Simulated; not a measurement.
# F6CdPd, PBE: a self-consistent calculation at fixed positions

Program: an electronic-structure code (development build), plane waves with its own PAW datasets. The cell is disordered. It was generated, and needn't be a real material.

## Input

Lengths are in Å, energies in eV and positions fractional. Keys for the starting density, mixing and convergence are left out.

```yaml
crystal:
  lattice:
    - [4.345693, -0.218271, 1.129171]
    - [0.206996, 5.472366, -0.624456]
    - [0.563954, 0.284972, 4.856992]
  atoms:
    - { symbol: F, position: [0.483861, 0.167812, 0.140539] }
    - { symbol: F, position: [0.713946, 0.466202, 0.198275] }
    - { symbol: F, position: [0.022625, 0.094012, 0.356872] }
    - { symbol: F, position: [0.78953, 0.386287, 0.555601] }
    - { symbol: F, position: [0.398518, 0.563059, 0.577146] }
    - { symbol: F, position: [0.601839, 0.938718, 0.456676] }
    - { symbol: Cd, position: [0.109029, 0.164161, 0.830524] }
    - { symbol: Pd, position: [0.254381, 0.682197, 0.128114] }
kpoints:
  mp_grid: { grid: [4, 3, 4], shift: [0.0, 0.5, 0.5] }
magnetization:
  spin_polarized: false
scf:
  occupations: { method: fermi_dirac }
  lower_state_search: "off"
hamiltonian:
  pseudopotentials: { kind: paw }
  xc: pbe
basis:
  ecutwfc: 420
```

## Result

- Free energy: -20062.2756 eV per cell, -2507.7844 eV per atom (its zero depends on the PAW datasets)
- Energy extrapolated to zero smearing: -20062.0787 eV per cell
- Valence electrons: 80
- k-points at the start of the run: 24
- Spin: not polarised

Electrons near each atom are the smooth valence density's integral over a sphere (radii in Å: F 0.96, Cd 1.40, Pd 1.40). The spheres may overlap, only waves up to 11 Å⁻¹ are summed, and the values aren't ionic charges.

| Atom | Electrons |
|---|---|
| F 1 | 6.51 |
| F 2 | 6.50 |
| F 3 | 6.50 |
| F 4 | 6.49 |
| F 5 | 6.50 |
| F 6 | 6.50 |
| Cd 7 | 18.23 |
| Pd 8 | 16.57 |

Long-wave Fourier components of the smooth valence density, as its integral over the cell times exp(-iG·r), in electrons:

| h k l | d, Å | Re | Im |
|---|---|---|---|
| 0 1 0 | 5.503 | -0.19 | -10.7 |
| 0 0 1 | 4.571 | 2.52 | -8.49 |
| 1 0 0 | 4.197 | 1.96 | -13.5 |
| 1 0 1 | 3.849 | 8.87 | -6.40 |
| 0 1 -1 | 3.584 | -12.2 | -4.46 |
| 0 1 1 | 3.452 | 13.2 | 4.06 |
| 1 -1 0 | 3.377 | 0.23 | 8.42 |
| 1 1 0 | 3.299 | 15.0 | -15.7 |
| 1 -1 1 | 3.238 | -8.72 | 11.2 |
| 1 1 1 | 3.077 | 13.4 | -5.48 |
| 0 2 0 | 2.752 | -1.06 | -21.3 |
| 1 0 -1 | 2.656 | 0.64 | -23.3 |
| 1 1 -1 | 2.398 | -9.70 | 7.98 |
| 0 2 -1 | 2.398 | -14.7 | -10.7 |

This state isn't known to be the ground state.
